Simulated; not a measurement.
# BaAlGeCl, HSE06: a self-consistent calculation at fixed positions

Program: an electronic-structure code (development build), plane waves with its own PAW datasets. The cell is a known structure type with other elements put in, then strained and with its atoms displaced. It was generated, and needn't be a real material.

## Input

Lengths are in Å, energies in eV and positions fractional. Keys for the starting density, mixing and convergence are left out.

```yaml
crystal:
  lattice:
    - [2.326982, 4.030568, -0.000262]
    - [-2.326911, 4.030527, -9.8e-05]
    - [-0.000197, -0.000249, 5.587449]
  atoms:
    - { symbol: Ba, position: [0.999758, 0.992236, 0.005275] }
    - { symbol: Al, position: [0.664862, 0.670472, 0.536131] }
    - { symbol: Ge, position: [0.308226, 0.334664, 0.459757] }
    - { symbol: Cl, position: [0.660848, 0.668814, 0.846575] }
kpoints:
  mp_grid: { grid: [3, 3, 2], shift: [0, 0, 0] }
magnetization:
  spin_polarized: false
scf:
  occupations: { method: fermi_dirac }
hamiltonian:
  pseudopotentials: { kind: paw }
  xc: hse06
basis:
  ecutwfc: 420
```

## Result

The hybrid ran on the mesh above. Its free energy and density were then corrected to a 5×5×3 mesh, by adding the change that a PBE run showed between the two meshes.

- Free energy: -11868.2582 eV per cell, -2967.0646 eV per atom (its zero depends on the PAW datasets)
- Valence electrons: 34
- k-points at the start of the run: 10
- Spin: not polarised

Electrons near each atom are the smooth valence density's integral over a sphere (radii in Å: Ba 1.40, Al 1.40, Ge 1.40, Cl 1.28). The spheres may overlap, only waves up to 11 Å⁻¹ are summed, and the values aren't ionic charges.

| Atom | Electrons |
|---|---|
| Ba 1 | 7.40 |
| Al 2 | 3.06 |
| Ge 3 | 12.87 |
| Cl 4 | 6.68 |

Long-wave Fourier components of the smooth valence density, as its integral over the cell times exp(-iG·r), in electrons:

| h k l | d, Å | Re | Im |
|---|---|---|---|
| 0 0 1 | 5.587 | -3.72 | 1.69 |
| 1 1 0 | 4.030 | -4.75 | 3.97 |
| 1 0 0 | 4.030 | -1.98 | -5.59 |
| 0 1 0 | 4.030 | -3.44 | -4.36 |
| 1 1 -1 | 3.269 | 4.36 | -8.71 |
| 1 0 -1 | 3.269 | 11.9 | 11.6 |
| 0 1 1 | 3.269 | 3.02 | 9.56 |
| 0 1 -1 | 3.269 | 13.3 | 10.6 |
| 1 1 1 | 3.269 | 14.3 | -9.06 |
| 1 0 1 | 3.269 | 1.37 | 9.52 |
| 0 0 2 | 2.794 | 10.1 | 7.08 |
| 2 1 0 | 2.327 | 11.8 | 2.67 |
| 1 2 0 | 2.327 | 12.2 | 1.33 |
| 1 -1 0 | 2.327 | 12.1 | 1.37 |

This state isn't known to be the ground state.
